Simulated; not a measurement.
# Ba2Hg2Ge2Se8, r2SCAN: a self-consistent calculation at fixed positions

Program: an electronic-structure code (development build), plane waves with its own PAW datasets. The cell is a slab in vacuum. It was generated, and needn't be a real material.

## Input

Lengths are in Å, energies in eV and positions fractional. Keys for the starting density, mixing and convergence are left out.

```yaml
crystal:
  lattice:
    - [11.589807, 0.0, 0.0]
    - [-0.347045, -6.521049, 0.0]
    - [0.0, 0.0, 22.26132067]
  atoms:
    - { symbol: Ba, position: [0.017654, 0.71926, 0.53106934] }
    - { symbol: Ba, position: [0.510164, 0.759711, 0.53275285] }
    - { symbol: Hg, position: [0.753293, 0.158575, 0.42097228] }
    - { symbol: Hg, position: [0.261266, 0.229577, 0.59156232] }
    - { symbol: Ge, position: [0.753126, 0.310729, 0.58581166] }
    - { symbol: Ge, position: [0.265756, 0.147103, 0.45538289] }
    - { symbol: Se, position: [0.440688, 0.212448, 0.50674773] }
    - { symbol: Se, position: [0.549888, 0.896686, 0.3830168] }
    - { symbol: Se, position: [0.106658, 0.248505, 0.50693685] }
    - { symbol: Se, position: [0.900925, 0.888616, 0.3818282] }
    - { symbol: Se, position: [0.780714, 0.463283, 0.49282978] }
    - { symbol: Se, position: [0.248046, 0.728877, 0.46474281] }
    - { symbol: Se, position: [0.750376, 0.988231, 0.58115223] }
    - { symbol: Se, position: [0.26374, 0.777961, 0.6181718] }
kpoints:
  mp_grid: { grid: [2, 3, 1], shift: [0.0, 0.5, 0.0] }
magnetization:
  spin_polarized: false
scf:
  occupations: { method: fermi_dirac, width: 0.1299 }
  lower_state_search: "off"
hamiltonian:
  pseudopotentials: { kind: paw }
  xc: r2scan
efield:
  axis: 3
  dipole_correction: true
basis:
  ecutwfc: 500
```

## Result

- Free energy: -92018.6417 eV per cell, -6572.7601 eV per atom (its zero depends on the PAW datasets)
- Energy extrapolated to zero smearing: -92018.2604 eV per cell
- Valence electrons: 216
- k-points at the start of the run: 4
- Spin: not polarised

Electrons near each atom are the smooth valence density's integral over a sphere (radii in Å: Ba 1.40, Hg 1.40, Ge 1.40, Se 1.40). The spheres may overlap, only waves up to 11 Å⁻¹ are summed, and the values aren't ionic charges.

| Atom | Electrons |
|---|---|
| Ba 1 | 7.31 |
| Ba 2 | 7.30 |
| Hg 3 | 18.49 |
| Hg 4 | 18.49 |
| Ge 5 | 13.12 |
| Ge 6 | 12.84 |
| Se 7 | 15.02 |
| Se 8 | 14.64 |
| Se 9 | 15.08 |
| Se 10 | 14.69 |
| Se 11 | 15.09 |
| Se 12 | 14.82 |
| Se 13 | 15.23 |
| Se 14 | 14.77 |

Long-wave Fourier components of the smooth valence density, as its integral over the cell times exp(-iG·r), in electrons:

| h k l | d, Å | Re | Im |
|---|---|---|---|
| 0 0 1 | 22.261 | -190 | 2.65 |
| 1 0 0 | 11.573 | -4.72 | -2.02 |
| 0 0 2 | 11.131 | 125 | -5.49 |
| 1 0 1 | 10.269 | 22.7 | 3.45 |
| 1 0 -1 | 10.269 | -15.5 | 4.05 |
| 1 0 2 | 8.023 | -26.7 | -7.99 |
| 1 0 -2 | 8.023 | 24.9 | -8.96 |
| 0 0 3 | 7.420 | -49.4 | 7.63 |
| 0 1 0 | 6.521 | 41.4 | -23.3 |
| 0 1 1 | 6.258 | -22.5 | 12.7 |
| 0 1 -1 | 6.258 | -40.6 | 39.2 |
| 1 0 3 | 6.247 | 13.5 | 14.3 |
| 1 0 -3 | 6.247 | -17.6 | 15.4 |
| 1 -1 0 | 5.815 | -18.3 | 3.22 |

This state isn't known to be the ground state.
